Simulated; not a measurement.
# CsClO4, Hartree-Fock: a self-consistent calculation at fixed positions

Program: an electronic-structure code (development build), plane waves with its own PAW datasets. The cell is strained, with displaced atoms. It was generated, and needn't be a real material.

## Input

Lengths are in Å, energies in eV and positions fractional. Keys for the starting density, mixing and convergence are left out.

```yaml
crystal:
  lattice:
    - [-0.048899, 3.961651, 3.804023]
    - [3.963151, -0.134695, 3.889819]
    - [3.904581, 3.988877, -0.076125]
  atoms:
    - { symbol: Cs, position: [0.499038, 0.508332, 0.498146] }
    - { symbol: Cl, position: [0.98972, 0.993765, 0.007088] }
    - { symbol: O, position: [0.125699, 0.137427, 0.127355] }
    - { symbol: O, position: [0.623435, 0.113897, 0.131386] }
    - { symbol: O, position: [0.12192, 0.131141, 0.622003] }
    - { symbol: O, position: [0.135988, 0.614889, 0.124712] }
kpoints:
  mp_grid: { grid: [2, 2, 2], shift: [0, 0, 0] }
magnetization:
  spin_polarized: false
scf:
  occupations: { method: fermi_dirac }
hamiltonian:
  pseudopotentials: { kind: paw }
  xc: hf
basis:
  ecutwfc: 420
```

## Result

The hybrid ran on the mesh above. Its free energy and density were then corrected to a 4×4×4 mesh, by adding the change that a PBE run showed between the two meshes.

- Free energy: -8894.5133 eV per cell, -1482.4189 eV per atom (its zero depends on the PAW datasets)
- Valence electrons: 40
- k-points at the start of the run: 8
- Spin: not polarised

Electrons near each atom are the smooth valence density's integral over a sphere (radii in Å: Cs 1.40, Cl 1.28, O 0.95). The spheres may overlap, only waves up to 11 Å⁻¹ are summed, and the values aren't ionic charges.

| Atom | Electrons |
|---|---|
| Cs 1 | 6.67 |
| Cl 2 | 6.94 |
| O 3 | 5.46 |
| O 4 | 5.62 |
| O 5 | 5.49 |
| O 6 | 5.47 |

Long-wave Fourier components of the smooth valence density, as its integral over the cell times exp(-iG·r), in electrons:

| h k l | d, Å | Re | Im |
|---|---|---|---|
| 0 1 0 | 4.679 | 6.37 | -7.50 |
| 0 0 1 | 4.590 | 6.48 | -8.04 |
| 1 0 0 | 4.546 | 6.48 | -7.45 |
| 1 1 1 | 4.474 | 6.24 | 8.40 |
| 1 0 1 | 4.039 | 8.56 | 0.20 |
| 0 1 1 | 3.957 | 8.31 | -0.24 |
| 1 1 0 | 3.883 | 7.79 | 0.18 |
| 1 -1 0 | 2.865 | 5.12 | 1.59 |
| 0 1 -1 | 2.858 | 5.11 | 0.26 |
| 1 1 2 | 2.789 | 4.93 | 0.36 |
| 1 2 1 | 2.774 | 4.85 | 0.84 |
| 1 0 -1 | 2.769 | 4.73 | -0.20 |
| 2 1 1 | 2.744 | 4.65 | 0.24 |
| 1 -1 1 | 2.469 | -4.43 | 5.96 |

This state isn't known to be the ground state.
